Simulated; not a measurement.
# Cd4Tl4Zr4, r2SCAN: a self-consistent calculation at fixed positions

Program: an electronic-structure code (development build), plane waves with its own PAW datasets. The cell is a known structure type with other elements put in, at an estimated volume, with no exact symmetry. It was generated, and needn't be a real material.

## Input

Lengths are in Å, energies in eV and positions fractional. Keys for the starting density, mixing and convergence are left out.

```yaml
crystal:
  lattice:
    - [8.3237685, 0.343312, 0.00304859]
    - [0.20509766, 4.31239795, 0.03513554]
    - [0.00317478, 0.06123736, 8.46902287]
  atoms:
    - { symbol: Cd, position: [0.838448, 0.76056, 0.409699] }
    - { symbol: Cd, position: [0.653984, 0.240114, 0.914723] }
    - { symbol: Cd, position: [0.339014, 0.746668, 0.087993] }
    - { symbol: Cd, position: [0.158145, 0.255815, 0.589702] }
    - { symbol: Tl, position: [0.492708, 0.751658, 0.672319] }
    - { symbol: Tl, position: [0.004107, 0.256469, 0.166037] }
    - { symbol: Tl, position: [0.999982, 0.748536, 0.821872] }
    - { symbol: Tl, position: [0.496338, 0.246451, 0.325752] }
    - { symbol: Zr, position: [0.691556, 0.743065, 0.097463] }
    - { symbol: Zr, position: [0.803583, 0.220575, 0.589129] }
    - { symbol: Zr, position: [0.192286, 0.747582, 0.400692] }
    - { symbol: Zr, position: [0.304466, 0.234515, 0.896263] }
kpoints:
  mp_grid: { grid: [2, 4, 2], shift: [0.5, 0.0, 0.5] }
magnetization:
  spin_polarized: false
scf:
  occupations: { method: gaussian, width: 0.0102 }
  lower_state_search: "off"
hamiltonian:
  pseudopotentials: { kind: paw }
  xc: r2scan
basis:
  ecutwfc: 500
```

## Result

- Free energy: -95681.4496 eV per cell, -7973.4541 eV per atom (its zero depends on the PAW datasets)
- Energy extrapolated to zero smearing: -95681.4495 eV per cell
- Valence electrons: 180
- k-points at the start of the run: 8
- Spin: not polarised

Electrons near each atom are the smooth valence density's integral over a sphere (radii in Å: Cd 1.40, Tl 1.40, Zr 1.40). The spheres may overlap, only waves up to 11 Å⁻¹ are summed, and the values aren't ionic charges.

| Atom | Electrons |
|---|---|
| Cd 1 | 19.05 |
| Cd 2 | 19.00 |
| Cd 3 | 19.00 |
| Cd 4 | 19.02 |
| Tl 5 | 11.29 |
| Tl 6 | 11.28 |
| Tl 7 | 11.29 |
| Tl 8 | 11.29 |
| Zr 9 | 9.93 |
| Zr 10 | 9.94 |
| Zr 11 | 9.92 |
| Zr 12 | 9.94 |

Long-wave Fourier components of the smooth valence density, as its integral over the cell times exp(-iG·r), in electrons:

| h k l | d, Å | Re | Im |
|---|---|---|---|
| 0 0 1 | 8.468 | 0.08 | -0.20 |
| 1 0 0 | 8.298 | -0.56 | -1.36 |
| 1 0 -1 | 5.928 | -24.9 | -0.55 |
| 1 0 1 | 5.926 | -22.4 | -0.31 |
| 0 1 0 | 4.300 | 2.83 | 0.18 |
| 0 0 2 | 4.234 | 18.9 | -0.52 |
| 2 0 0 | 4.149 | -13.9 | -0.67 |
| 1 1 0 | 3.964 | -0.92 | 3.21 |
| 0 1 1 | 3.858 | 17.9 | 0.98 |
| 0 1 -1 | 3.810 | -19.7 | -1.74 |
| 1 0 -2 | 3.772 | 20.4 | 2.81 |
| 1 0 2 | 3.771 | -20.8 | 1.19 |
| 2 0 -1 | 3.726 | -16.7 | -2.49 |
| 2 0 1 | 3.725 | 18.8 | -0.18 |

This state isn't known to be the ground state.
